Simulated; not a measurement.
# RbO8BiTe2, a composed functional: a self-consistent calculation at fixed positions

Program: an electronic-structure code (development build), plane waves with its own PAW datasets. The cell is a known structure type with other elements put in, at an estimated volume. It was generated, and needn't be a real material.

## Input

Lengths are in Å, energies in eV and positions fractional. Keys for the starting density, mixing and convergence are left out.

```yaml
crystal:
  lattice:
    - [0.0, 5.44168, 0.0]
    - [5.615341, -2.72084, 0.0]
    - [3.428414, 0.0, -6.891383]
  atoms:
    - { symbol: Rb, position: [0.5, 0.0, 0.5] }
    - { symbol: O, position: [0.6757, 0.3514, 0.074] }
    - { symbol: O, position: [0.3243, 0.6486, 0.926] }
    - { symbol: Bi, position: [0.0, 0.0, 0.0] }
    - { symbol: O, position: [0.3695, 0.2332, 0.7903] }
    - { symbol: O, position: [0.1363, 0.7668, 0.2097] }
    - { symbol: O, position: [0.6305, 0.7668, 0.2097] }
    - { symbol: O, position: [0.8637, 0.2332, 0.7903] }
    - { symbol: Te, position: [0.6995, 0.399, 0.8421] }
    - { symbol: Te, position: [0.3005, 0.601, 0.1579] }
    - { symbol: O, position: [0.8538, 0.7076, 0.67] }
    - { symbol: O, position: [0.1462, 0.2924, 0.33] }
kpoints:
  mp_grid: { grid: [4, 4, 3], shift: [0.0, 0.5, 0.0] }
magnetization:
  spin_polarized: false
scf:
  occupations: { method: gaussian, width: 0.0116 }
  lower_state_search: "off"
hamiltonian:
  pseudopotentials: { kind: paw }
  xc: { exchange: rpbe, correlation: lyp }
basis:
  ecutwfc: 420
```

## Result

- Free energy: -34184.9501 eV per cell, -2848.7458 eV per atom (its zero depends on the PAW datasets)
- Energy extrapolated to zero smearing: -34184.9501 eV per cell
- Valence electrons: 104
- k-points at the start of the run: 16
- Spin: not polarised

Electrons near each atom are the smooth valence density's integral over a sphere (radii in Å: Rb 1.40, O 0.95, Bi 1.40, Te 1.40). The spheres may overlap, only waves up to 11 Å⁻¹ are summed, and the values aren't ionic charges.

| Atom | Electrons |
|---|---|
| Rb 1 | 7.44 |
| O 2 | 5.86 |
| O 3 | 5.86 |
| Bi 4 | 13.01 |
| O 5 | 5.88 |
| O 6 | 5.88 |
| O 7 | 5.88 |
| O 8 | 5.88 |
| Te 9 | 16.67 |
| Te 10 | 16.67 |
| O 11 | 5.90 |
| O 12 | 5.90 |

Long-wave Fourier components of the smooth valence density, as its integral over the cell times exp(-iG·r), in electrons:

| h k l | d, Å | Re | Im |
|---|---|---|---|
| 0 0 1 | 6.891 | 30.7 | 0.00 |
| 0 1 1 | 5.352 | 10.4 | 0.00 |
| 0 1 0 | 5.027 | -9.36 | 0.00 |
| 1 0 0 | 4.786 | -1.45 | 0.00 |
| 1 -1 0 | 4.786 | -1.45 | 0.00 |
| 1 0 1 | 4.391 | -17.1 | 0.00 |
| 1 -1 -1 | 4.391 | -17.1 | 0.00 |
| 0 1 2 | 3.717 | 40.6 | 0.00 |
| 1 0 -1 | 3.590 | 23.3 | 0.00 |
| 1 -1 1 | 3.590 | 23.3 | 0.00 |
| 0 0 2 | 3.446 | -10.9 | 0.00 |
| 0 1 -1 | 3.403 | -25.2 | 0.00 |
| 1 0 2 | 3.128 | -2.74 | 0.00 |
| 1 -1 -2 | 3.128 | -2.74 | 0.00 |

This state isn't known to be the ground state.
